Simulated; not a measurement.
# Sr2Au4S4, r2SCAN with spin-orbit coupling: a self-consistent calculation at fixed positions

Program: an electronic-structure code (development build), plane waves with its own PAW datasets. The cell is a known structure type with other elements put in, at an estimated volume. It was generated, and needn't be a real material.

## Input

Lengths are in Å, energies in eV and positions fractional. Keys for the starting density, mixing and convergence are left out.

```yaml
crystal:
  lattice:
    - [0.0, 6.331976, 0.0]
    - [6.331976, 0.0, 0.0]
    - [3.165988, 3.165988, -6.335821]
  atoms:
    - { symbol: Sr, position: [0.375, 0.625, 0.75] }
    - { symbol: Sr, position: [0.625, 0.375, 0.25] }
    - { symbol: Au, position: [0.0, 0.5, 0.5] }
    - { symbol: Au, position: [0.5, 0.0, 0.0] }
    - { symbol: Au, position: [0.0, 0.0, 0.5] }
    - { symbol: Au, position: [0.0, 0.0, 0.0] }
    - { symbol: S, position: [0.1303, 0.3803, 0.2394] }
    - { symbol: S, position: [0.3803, 0.1303, 0.7394] }
    - { symbol: S, position: [0.8697, 0.6197, 0.7606] }
    - { symbol: S, position: [0.6197, 0.8697, 0.2606] }
kpoints:
  mp_grid: { grid: [3, 3, 3], shift: [0.0, 0.0, 0.0] }
magnetization:
  noncollinear: true
  spin_orbit: true
scf:
  occupations: { method: fermi_dirac, width: 0.0398 }
hamiltonian:
  pseudopotentials: { kind: paw_fr }
  xc: r2scan
basis:
  ecutwfc: 500
```

## Result

- Free energy: -63288.0257 eV per cell, -6328.8026 eV per atom (its zero depends on the PAW datasets)
- Energy extrapolated to zero smearing: -63288.0257 eV per cell
- Valence electrons: 120
- k-points at the start of the run: 6
- Spin: spinor wavefunctions, with every site's spin moment under 0.01 μB

Electrons near each atom are the smooth valence density's integral over a sphere (radii in Å: Sr 1.40, Au 1.40, S 1.32). The spheres may overlap, only waves up to 11 Å⁻¹ are summed, and the values aren't ionic charges.

| Atom | Electrons |
|---|---|
| Sr 1 | 7.94 |
| Sr 2 | 7.94 |
| Au 3 | 17.99 |
| Au 4 | 17.99 |
| Au 5 | 17.99 |
| Au 6 | 17.99 |
| S 7 | 5.56 |
| S 8 | 5.56 |
| S 9 | 5.56 |
| S 10 | 5.56 |

Long-wave Fourier components of the smooth valence density, as its integral over the cell times exp(-iG·r), in electrons:

| h k l | d, Å | Re | Im |
|---|---|---|---|
| 0 1 0 | 5.664 | 21.8 | 0.00 |
| 0 1 1 | 5.664 | 21.8 | 0.00 |
| 1 0 0 | 5.664 | 21.8 | 0.00 |
| 1 0 1 | 5.664 | -21.8 | 0.00 |
| 1 1 0 | 3.656 | -2.57 | 0.00 |
| 1 1 2 | 3.656 | 2.57 | 0.00 |
| 1 -1 1 | 3.656 | 2.57 | 0.00 |
| 1 -1 -1 | 3.656 | -2.57 | 0.00 |
| 0 1 2 | 3.514 | 33.0 | 0.00 |
| 0 1 -1 | 3.514 | 33.0 | 0.00 |
| 1 0 2 | 3.514 | 33.0 | 0.00 |
| 1 0 -1 | 3.514 | -33.0 | 0.00 |
| 0 0 2 | 3.168 | 27.7 | 0.00 |
| 0 2 1 | 3.166 | 21.1 | 0.00 |

This state isn't known to be the ground state.
